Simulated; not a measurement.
# Se4Ge4, PBE: a self-consistent calculation at fixed positions

Program: an electronic-structure code (development build), plane waves with its own PAW datasets. The cell is strained, with displaced atoms. It was generated, and needn't be a real material.

## Input

Lengths are in Å, energies in eV and positions fractional. Keys for the starting density, mixing and convergence are left out.

```yaml
crystal:
  lattice:
    - [11.195824, 0.449829, -0.123551]
    - [0.159265, 3.935251, -0.05211]
    - [-0.05013, -0.059717, 4.414324]
  atoms:
    - { symbol: Se, position: [0.139671, 0.707287, 0.468444] }
    - { symbol: Se, position: [0.382648, 0.296783, 0.957125] }
    - { symbol: Se, position: [0.665377, 0.727217, 0.962033] }
    - { symbol: Se, position: [0.862123, 0.279186, 0.465855] }
    - { symbol: Ge, position: [0.357095, 0.72523, 0.590737] }
    - { symbol: Ge, position: [0.11127, 0.290666, 0.074368] }
    - { symbol: Ge, position: [0.847992, 0.665892, 0.940588] }
    - { symbol: Ge, position: [0.586456, 0.267502, 0.355385] }
kpoints:
  mp_grid: { grid: [2, 5, 4], shift: [0.5, 0.0, 0.0] }
magnetization:
  spin_polarized: false
scf:
  occupations: { method: cold, width: 0.0263 }
  lower_state_search: "off"
hamiltonian:
  pseudopotentials: { kind: paw }
  xc: pbe
basis:
  ecutwfc: 420
```

## Result

- Free energy: -39055.4867 eV per cell, -4881.9358 eV per atom (its zero depends on the PAW datasets)
- Energy extrapolated to zero smearing: -39055.4867 eV per cell
- Valence electrons: 120
- k-points at the start of the run: 20
- Spin: not polarised

Electrons near each atom are the smooth valence density's integral over a sphere (radii in Å: Se 1.40, Ge 1.40). The spheres may overlap, only waves up to 11 Å⁻¹ are summed, and the values aren't ionic charges.

| Atom | Electrons |
|---|---|
| Se 1 | 15.02 |
| Se 2 | 14.99 |
| Se 3 | 15.29 |
| Se 4 | 14.91 |
| Ge 5 | 12.75 |
| Ge 6 | 12.49 |
| Ge 7 | 13.12 |
| Ge 8 | 12.39 |

Long-wave Fourier components of the smooth valence density, as its integral over the cell times exp(-iG·r), in electrons:

| h k l | d, Å | Re | Im |
|---|---|---|---|
| 1 0 0 | 11.167 | -1.19 | 1.62 |
| 2 0 0 | 5.583 | -9.33 | 2.53 |
| 0 0 1 | 4.412 | 3.83 | -2.54 |
| 1 0 -1 | 4.133 | -8.83 | 13.6 |
| 1 0 1 | 4.075 | -3.82 | 3.25 |
| 0 1 0 | 3.925 | -22.2 | -0.88 |
| 1 1 0 | 3.799 | -3.69 | 1.95 |
| 3 0 0 | 3.722 | -6.97 | -9.43 |
| 1 -1 0 | 3.613 | -2.55 | -2.47 |
| 2 0 -1 | 3.497 | 18.1 | 5.61 |
| 2 0 1 | 3.427 | -24.2 | -8.74 |
| 2 1 0 | 3.339 | 9.20 | -22.2 |
| 2 -1 0 | 3.096 | -3.76 | 13.9 |
| 0 1 -1 | 2.970 | 15.1 | -1.22 |

This state isn't known to be the ground state.
